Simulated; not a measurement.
# F5AsMn, a composed functional: a self-consistent calculation at fixed positions

Program: an electronic-structure code (development build), plane waves with its own PAW datasets. The cell is a known structure type with other elements put in, at an estimated volume. It was generated, and needn't be a real material.

## Input

Lengths are in Å, energies in eV and positions fractional. Keys for the starting density, mixing and convergence are left out.

```yaml
crystal:
  lattice:
    - [3.614204, 0.0, 0.0]
    - [0.0, 3.614204, 0.0]
    - [0.0, 0.0, 6.520702]
  atoms:
    - { symbol: F, position: [0.0, 0.5, 0.27938] }
    - { symbol: F, position: [0.5, 0.0, 0.27938] }
    - { symbol: F, position: [0.0, 0.5, 0.72062] }
    - { symbol: F, position: [0.5, 0.0, 0.72062] }
    - { symbol: F, position: [0.0, 0.0, 0.0] }
    - { symbol: As, position: [0.0, 0.0, 0.5] }
    - { symbol: Mn, position: [0.5, 0.5, 0.0] }
kpoints:
  mp_grid: { grid: [3, 3, 2], shift: [0, 0, 0] }
magnetization:
  spin_polarized: false
scf:
  occupations: { method: gaussian, width: 0.0595 }
hamiltonian:
  pseudopotentials: { kind: paw }
  xc: { exchange: pbe, correlation: pbe, exx: { coeff: 0.438 } }
basis:
  ecutwfc: 420
```

## Result

The hybrid ran on the mesh above. Its free energy and density were then corrected to a 5×5×3 mesh, by adding the change that a PBE run showed between the two meshes.

- Free energy: -12787.4822 eV per cell, -1826.7832 eV per atom (its zero depends on the PAW datasets)
- Valence electrons: 65
- k-points at the start of the run: 6
- Spin: not polarised

Electrons near each atom are the smooth valence density's integral over a sphere (radii in Å: F 0.96, As 1.40, Mn 1.40). The spheres may overlap, only waves up to 11 Å⁻¹ are summed, and the values aren't ionic charges.

| Atom | Electrons |
|---|---|
| F 1 | 6.71 |
| F 2 | 6.71 |
| F 3 | 6.71 |
| F 4 | 6.71 |
| F 5 | 6.71 |
| As 6 | 13.08 |
| Mn 7 | 13.24 |

Long-wave Fourier components of the smooth valence density, as its integral over the cell times exp(-iG·r), in electrons:

| h k l | d, Å | Re | Im |
|---|---|---|---|
| 0 0 1 | 6.521 | 2.06 | 0.00 |
| 0 1 0 | 3.614 | 5.65 | 0.00 |
| 1 0 0 | 3.614 | 5.65 | 0.00 |
| 0 0 2 | 3.260 | 5.10 | 0.00 |
| 0 1 1 | 3.161 | -14.7 | 0.00 |
| 0 1 -1 | 3.161 | -14.7 | 0.00 |
| 1 0 1 | 3.161 | -14.7 | 0.00 |
| 1 0 -1 | 3.161 | -14.7 | 0.00 |
| 1 1 0 | 2.556 | 3.03 | 0.00 |
| 1 -1 0 | 2.556 | 3.03 | 0.00 |
| 0 1 2 | 2.421 | 4.42 | 0.00 |
| 0 1 -2 | 2.421 | 4.42 | 0.00 |
| 1 0 2 | 2.421 | 4.42 | 0.00 |
| 1 0 -2 | 2.421 | 4.42 | 0.00 |

This state isn't known to be the ground state.
